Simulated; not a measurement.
# Ba2O6MnW, PBE: a self-consistent calculation at fixed positions

Program: an electronic-structure code (development build), plane waves with its own PAW datasets. The cell is strained, with displaced atoms. It was generated, and needn't be a real material.

## Input

Lengths are in Å, energies in eV and positions fractional. Keys for the starting density, mixing and convergence are left out.

```yaml
crystal:
  lattice:
    - [0.044888, 4.031881, 4.045384]
    - [4.081811, 0.00307, 4.087203]
    - [3.985534, 3.977422, 0.099347]
  atoms:
    - { symbol: Ba, position: [0.244408, 0.24762, 0.254548] }
    - { symbol: Ba, position: [0.750146, 0.756185, 0.751029] }
    - { symbol: O, position: [0.750488, 0.24993, 0.250917] }
    - { symbol: O, position: [0.260437, 0.748912, 0.247354] }
    - { symbol: O, position: [0.250178, 0.743093, 0.74815] }
    - { symbol: O, position: [0.736362, 0.246332, 0.754513] }
    - { symbol: O, position: [0.249507, 0.24799, 0.755593] }
    - { symbol: O, position: [0.747665, 0.750022, 0.247776] }
    - { symbol: Mn, position: [0.013395, 0.990212, 0.994855] }
    - { symbol: W, position: [0.494832, 0.504149, 0.507605] }
kpoints:
  mp_grid: { grid: [4, 4, 4], shift: [0.5, 0.5, 0.0] }
magnetization:
  spin_polarized: false
scf:
  occupations: { method: fermi_dirac }
  lower_state_search: "off"
hamiltonian:
  pseudopotentials: { kind: paw }
  xc: pbe
basis:
  ecutwfc: 420
```

## Result

- Free energy: -29595.6661 eV per cell, -2959.5666 eV per atom (its zero depends on the PAW datasets)
- Energy extrapolated to zero smearing: -29595.5760 eV per cell
- Valence electrons: 85
- k-points at the start of the run: 32
- Spin: not polarised

Electrons near each atom are the smooth valence density's integral over a sphere (radii in Å: Ba 1.40, O 0.95, Mn 1.40, W 1.40). The spheres may overlap, only waves up to 11 Å⁻¹ are summed, and the values aren't ionic charges.

| Atom | Electrons |
|---|---|
| Ba 1 | 7.45 |
| Ba 2 | 7.45 |
| O 3 | 5.68 |
| O 4 | 5.72 |
| O 5 | 5.75 |
| O 6 | 5.72 |
| O 7 | 5.71 |
| O 8 | 5.70 |
| Mn 9 | 15.00 |
| W 10 | 13.08 |

Long-wave Fourier components of the smooth valence density, as the integral over the cell of the density times exp(-iG·r), in electrons:

| h k l | d, Å | Re | Im |
|---|---|---|---|
| 1 1 1 | 4.686 | 0.68 | 0.48 |
| 0 1 0 | 4.682 | 2.59 | 0.99 |
| 1 0 0 | 4.618 | 1.69 | -1.34 |
| 0 0 1 | 4.534 | 2.69 | 0.84 |
| 1 1 0 | 4.014 | 20.9 | 0.04 |
| 0 1 1 | 4.009 | 20.8 | 0.54 |
| 1 0 1 | 4.003 | 20.9 | -0.81 |
| 1 2 1 | 2.888 | 14.5 | -0.09 |
| 2 1 1 | 2.856 | 14.4 | -0.98 |
| 1 -1 0 | 2.851 | 14.2 | -0.61 |
| 1 1 2 | 2.814 | 14.0 | -0.75 |
| 0 1 -1 | 2.814 | 14.0 | 0.31 |
| 1 0 -1 | 2.788 | 13.6 | -0.41 |
| 2 2 1 | 2.450 | 2.49 | 0.02 |

This state isn't known to be the ground state. Spin polarisation was switched off, and a magnetic state may lie much lower.
